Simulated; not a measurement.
# Zr2P2, r2SCAN: a self-consistent calculation at fixed positions

Program: an electronic-structure code (development build), plane waves with its own PAW datasets. The cell is disordered. It was generated, and needn't be a real material.

## Input

Lengths are in Å, energies in eV and positions fractional. Keys for the starting density, mixing and convergence are left out.

```yaml
crystal:
  lattice:
    - [4.262708, 1.113926, 0.341521]
    - [-0.09524, 4.750876, -0.147415]
    - [0.176145, -1.102175, 4.082053]
  atoms:
    - { symbol: Zr, position: [0.077365, 0.974774, 0.366039] }
    - { symbol: Zr, position: [0.509645, 0.312244, 0.101832] }
    - { symbol: P, position: [0.424495, 0.700863, 0.745778] }
    - { symbol: P, position: [0.937369, 0.551166, 0.830719] }
kpoints:
  mp_grid: { grid: [4, 4, 5], shift: [0.5, 0.5, 0.5] }
magnetization:
  spin_polarized: false
scf:
  occupations: { method: fermi_dirac }
  lower_state_search: "off"
hamiltonian:
  pseudopotentials: { kind: paw }
  xc: r2scan
basis:
  ecutwfc: 500
```

## Result

- Free energy: -9909.4298 eV per cell, -2477.3575 eV per atom (its zero depends on the PAW datasets)
- Energy extrapolated to zero smearing: -9909.3651 eV per cell
- Valence electrons: 34
- k-points at the start of the run: 40
- Spin: not polarised

Electrons near each atom are the smooth valence density's integral over a sphere (radii in Å: Zr 1.40, P 1.39). The spheres may overlap, only waves up to 11 Å⁻¹ are summed, and the values aren't ionic charges.

| Atom | Electrons |
|---|---|
| Zr 1 | 10.00 |
| Zr 2 | 10.00 |
| P 3 | 4.82 |
| P 4 | 4.68 |

Long-wave Fourier components of the smooth valence density, as the integral over the cell of the density times exp(-iG·r), in electrons:

| h k l | d, Å | Re | Im |
|---|---|---|---|
| 0 1 0 | 4.397 | 1.11 | -2.40 |
| 1 0 0 | 4.267 | -0.87 | -3.61 |
| 0 0 1 | 4.017 | 2.37 | -5.20 |
| 0 1 -1 | 3.570 | -1.90 | 0.79 |
| 1 1 0 | 3.549 | 9.00 | 2.13 |
| 1 0 1 | 3.126 | -9.28 | 2.06 |
| 1 1 -1 | 2.879 | -5.29 | 10.9 |
| 1 0 -1 | 2.758 | -5.16 | 2.66 |
| 1 -1 0 | 2.733 | 4.49 | -7.58 |
| 1 -1 1 | 2.616 | -7.20 | -7.06 |
| 0 1 1 | 2.591 | -8.76 | -7.79 |
| 1 1 1 | 2.484 | 0.53 | -0.32 |
| 0 2 -1 | 2.245 | -7.46 | 2.39 |
| 0 2 0 | 2.199 | 0.85 | 3.14 |

This state isn't known to be the ground state.
